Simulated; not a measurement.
# Cl2B6Pr4, PBE: a self-consistent calculation at fixed positions

Program: an electronic-structure code (development build), plane waves with its own PAW datasets. The cell is strained, with displaced atoms. It was generated, and needn't be a real material.

## Input

Lengths are in Å, energies in eV and positions fractional. Keys for the starting density, mixing and convergence are left out.

```yaml
crystal:
  lattice:
    - [4.065824, 0.002562, 0.067779]
    - [-2.030693, 3.406376, 0.013243]
    - [0.268101, 0.215273, 14.962134]
  atoms:
    - { symbol: Cl, position: [0.036902, 0.001225, 0.491117] }
    - { symbol: Cl, position: [0.982395, 0.989201, 0.004424] }
    - { symbol: B, position: [0.673894, 0.835692, 0.255119] }
    - { symbol: B, position: [0.841894, 0.654729, 0.745758] }
    - { symbol: B, position: [0.177338, 0.827239, 0.253801] }
    - { symbol: B, position: [0.335926, 0.162697, 0.755257] }
    - { symbol: B, position: [0.152292, 0.317499, 0.247283] }
    - { symbol: B, position: [0.819435, 0.148711, 0.7449] }
    - { symbol: Pr, position: [0.689015, 0.358701, 0.37211] }
    - { symbol: Pr, position: [0.284344, 0.675647, 0.871024] }
    - { symbol: Pr, position: [0.680475, 0.355869, 0.134554] }
    - { symbol: Pr, position: [0.338567, 0.661505, 0.622837] }
kpoints:
  mp_grid: { grid: [5, 5, 2], shift: [0.5, 0.5, 0.5] }
magnetization:
  spin_polarized: false
scf:
  occupations: { method: fermi_dirac }
  lower_state_search: "off"
hamiltonian:
  pseudopotentials: { kind: paw }
  xc: pbe
basis:
  ecutwfc: 420
```

## Result

- Free energy: -30836.7530 eV per cell, -2569.7294 eV per atom (its zero depends on the PAW datasets)
- Energy extrapolated to zero smearing: -30836.0080 eV per cell
- Valence electrons: 84
- k-points at the start of the run: 25
- Spin: not polarised

Electrons near each atom are the smooth valence density's integral over a sphere (radii in Å: Cl 1.28, B 1.15, Pr 1.40). The spheres may overlap, only waves up to 11 Å⁻¹ are summed, and the values aren't ionic charges.

| Atom | Electrons |
|---|---|
| Cl 1 | 6.30 |
| Cl 2 | 6.27 |
| B 3 | 2.83 |
| B 4 | 2.78 |
| B 5 | 2.82 |
| B 6 | 2.78 |
| B 7 | 2.82 |
| B 8 | 2.77 |
| Pr 9 | 10.59 |
| Pr 10 | 10.55 |
| Pr 11 | 10.58 |
| Pr 12 | 10.51 |

Long-wave Fourier components of the smooth valence density, as its integral over the cell times exp(-iG·r), in electrons:

| h k l | d, Å | Re | Im |
|---|---|---|---|
| 0 0 1 | 14.951 | -0.91 | -1.15 |
| 0 0 2 | 7.476 | -5.86 | 0.49 |
| 0 0 3 | 4.984 | -0.97 | 0.07 |
| 0 0 4 | 3.738 | -9.53 | 0.48 |
| 1 0 0 | 3.491 | -0.54 | -0.34 |
| 1 -1 0 | 3.489 | -5.05 | -2.47 |
| 1 0 1 | 3.433 | 16.4 | 0.37 |
| 1 -1 1 | 3.410 | -13.9 | -1.93 |
| 0 1 0 | 3.407 | -4.76 | 1.45 |
| 1 -1 -1 | 3.387 | 11.8 | 1.44 |
| 1 0 -1 | 3.367 | -13.2 | 0.54 |
| 0 1 1 | 3.342 | -12.2 | 1.38 |
| 0 1 -1 | 3.301 | 13.2 | -0.78 |
| 1 0 2 | 3.218 | 7.38 | 0.96 |

This state isn't known to be the ground state.
